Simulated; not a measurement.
# Co2Se4, PBE +U with spin-orbit coupling: a self-consistent calculation at fixed positions

Program: an electronic-structure code (development build), plane waves with its own PAW datasets. The cell is a known structure type with other elements put in, at an estimated volume. It was generated, and needn't be a real material.

## Input

Lengths are in Å, energies in eV and positions fractional. Keys for the starting density, mixing and convergence are left out.

```yaml
crystal:
  lattice:
    - [4.740893, 0.0, 0.0]
    - [0.0, 5.719105, 0.0]
    - [0.0, 0.0, 3.543321]
  atoms:
    - { symbol: Co, position: [0.0, 0.0, 0.0], spin: 3, spin_axis: [0.0, 0.0, 1.0] }
    - { symbol: Co, position: [0.5, 0.5, 0.5], spin: 3, spin_axis: [0.0, 0.0, 1.0] }
    - { symbol: Se, position: [0.2135, 0.3691, 0.0] }
    - { symbol: Se, position: [0.7865, 0.6309, 0.0] }
    - { symbol: Se, position: [0.7135, 0.1309, 0.5] }
    - { symbol: Se, position: [0.2865, 0.8691, 0.5] }
kpoints:
  mp_grid: { grid: [4, 3, 5], shift: [0.0, 0.0, 0.5] }
magnetization:
  noncollinear: true
  spin_orbit: true
scf:
  occupations: { method: fermi_dirac }
hamiltonian:
  pseudopotentials: { kind: paw_fr }
  xc: pbe
  hubbard:
    projectors: all-electron-ortho-atomic
    sites: [{ species: Co, l: d, u_eff: 5.82 }]
basis:
  ecutwfc: 420
```

## Result

- Free energy: -32124.9734 eV per cell, -5354.1622 eV per atom (its zero depends on the PAW datasets)
- Energy extrapolated to zero smearing: -32124.9531 eV per cell
- Valence electrons: 98
- k-points at the start of the run: 18
- Spin: spinor wavefunctions
- Total spin moment of the cell: about (0.0, 0.0, 2.0) μB

Electrons near each atom are the smooth valence density's integral over a sphere (radii in Å: Co 1.39, Se 1.40). The spheres may overlap, only waves up to 11 Å⁻¹ are summed, and the values aren't ionic charges. The spin moments are the program's own, under a smooth weight round each atom that overlaps its neighbours', so an atom can show some of a neighbour's spin and they needn't add up to the total.

| Atom | Electrons | Spin moment (x, y, z), μB |
|---|---|---|
| Co 1 | 17.21 | 0.00, 0.00, 1.26 |
| Co 2 | 17.21 | 0.00, 0.00, 1.26 |
| Se 3 | 15.19 | 0.00, 0.00, -0.09 |
| Se 4 | 15.19 | 0.00, 0.00, -0.09 |
| Se 5 | 15.19 | 0.00, 0.00, -0.09 |
| Se 6 | 15.19 | 0.00, 0.00, -0.09 |

Eigenvalues of the Hubbard occupation matrices (spin and orbital together):

- Co 1 3d: 0.21 0.23 0.87 0.88 0.93 0.94 0.96 0.96 0.97 0.97
- Co 2 3d: 0.21 0.23 0.87 0.88 0.93 0.94 0.96 0.96 0.97 0.97

Long-wave Fourier components of the smooth valence density, as its integral over the cell times exp(-iG·r), in electrons:

| h k l | d, Å | Re | Im |
|---|---|---|---|
| 1 1 0 | 3.650 | 20.1 | 0.00 |
| 1 -1 0 | 3.650 | 20.1 | 0.00 |
| 0 1 1 | 3.012 | -4.15 | 0.00 |
| 0 1 -1 | 3.012 | -4.15 | 0.00 |
| 0 2 0 | 2.860 | 21.6 | 0.00 |
| 1 0 1 | 2.838 | 34.1 | 0.00 |
| 1 0 -1 | 2.838 | 34.1 | 0.00 |
| 1 1 1 | 2.542 | -27.5 | 0.00 |
| 1 1 -1 | 2.542 | -27.5 | 0.00 |
| 1 -1 1 | 2.542 | 27.5 | 0.00 |
| 1 -1 -1 | 2.542 | 27.5 | 0.00 |
| 1 2 0 | 2.449 | 36.4 | 0.00 |
| 1 -2 0 | 2.449 | -36.4 | 0.00 |
| 2 0 0 | 2.370 | -11.0 | 0.00 |

This state isn't known to be the ground state.
